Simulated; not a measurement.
# MgF3, a composed functional: a self-consistent calculation at fixed positions

Program: an electronic-structure code (development build), plane waves with its own PAW datasets. The system is an isolated atom, molecule or cluster in a periodic box.

## Input

Lengths are in Å, energies in eV and positions fractional. Keys for the starting density, mixing and convergence are left out.

```yaml
crystal:
  lattice:
    - [11.180349, 0.0, 0.0]
    - [0.0, 9.619245, 0.0]
    - [0.0, 0.0, 11.322607]
  atoms:
    - { symbol: Mg, position: [0.495386353, 0.492636764, 0.480183331] }
    - { symbol: F, position: [0.630982413, 0.57109466, 0.438987058] }
    - { symbol: F, position: [0.459124011, 0.42890534, 0.635618776] }
    - { symbol: F, position: [0.369017587, 0.476511211, 0.364381224] }
kpoints:
  mp_grid: { grid: [1, 1, 1], shift: [0, 0, 0] }
magnetization:
  spin_polarized: false
scf:
  occupations: { method: fermi_dirac }
hamiltonian:
  pseudopotentials: { kind: paw }
  xc: { exchange: pbesol, correlation: pbesol, exx: { coeff: 0.443 } }
basis:
  ecutwfc: 420
```

## Result

- Free energy: -4328.3838 eV per cell, -1082.0960 eV per atom (its zero depends on the PAW datasets)
- Valence electrons: 31
- k-points at the start of the run: 1
- Spin: not polarised

Electrons near each atom are the smooth valence density's integral over a sphere (radii in Å: Mg 1.40, F 0.96). The spheres may overlap, only waves up to 11 Å⁻¹ are summed, and the values aren't ionic charges.

| Atom | Electrons |
|---|---|
| Mg 1 | 9.84 |
| F 2 | 6.67 |
| F 3 | 6.59 |
| F 4 | 6.58 |

Long-wave Fourier components of the smooth valence density, as its integral over the cell times exp(-iG·r), in electrons:

| h k l | d, Å | Re | Im |
|---|---|---|---|
| 0 0 1 | 11.323 | -24.8 | -3.78 |
| 1 0 0 | 11.180 | -25.5 | -2.03 |
| 0 1 0 | 9.619 | -28.6 | -1.42 |
| 1 0 1 | 7.955 | 19.9 | 1.32 |
| 1 0 -1 | 7.955 | 21.2 | -1.34 |
| 0 1 1 | 7.331 | 25.6 | 4.10 |
| 0 1 -1 | 7.331 | 20.4 | -3.65 |
| 1 1 0 | 7.292 | 19.8 | 4.18 |
| 1 -1 0 | 7.292 | 27.4 | 0.31 |
| 1 1 1 | 6.130 | -17.6 | -1.90 |
| 1 1 -1 | 6.130 | -14.6 | -0.36 |
| 1 -1 1 | 6.130 | -18.9 | -1.86 |
| 1 -1 -1 | 6.130 | -25.4 | 2.92 |
| 0 0 2 | 5.661 | 11.1 | 6.73 |

This state isn't known to be the ground state.
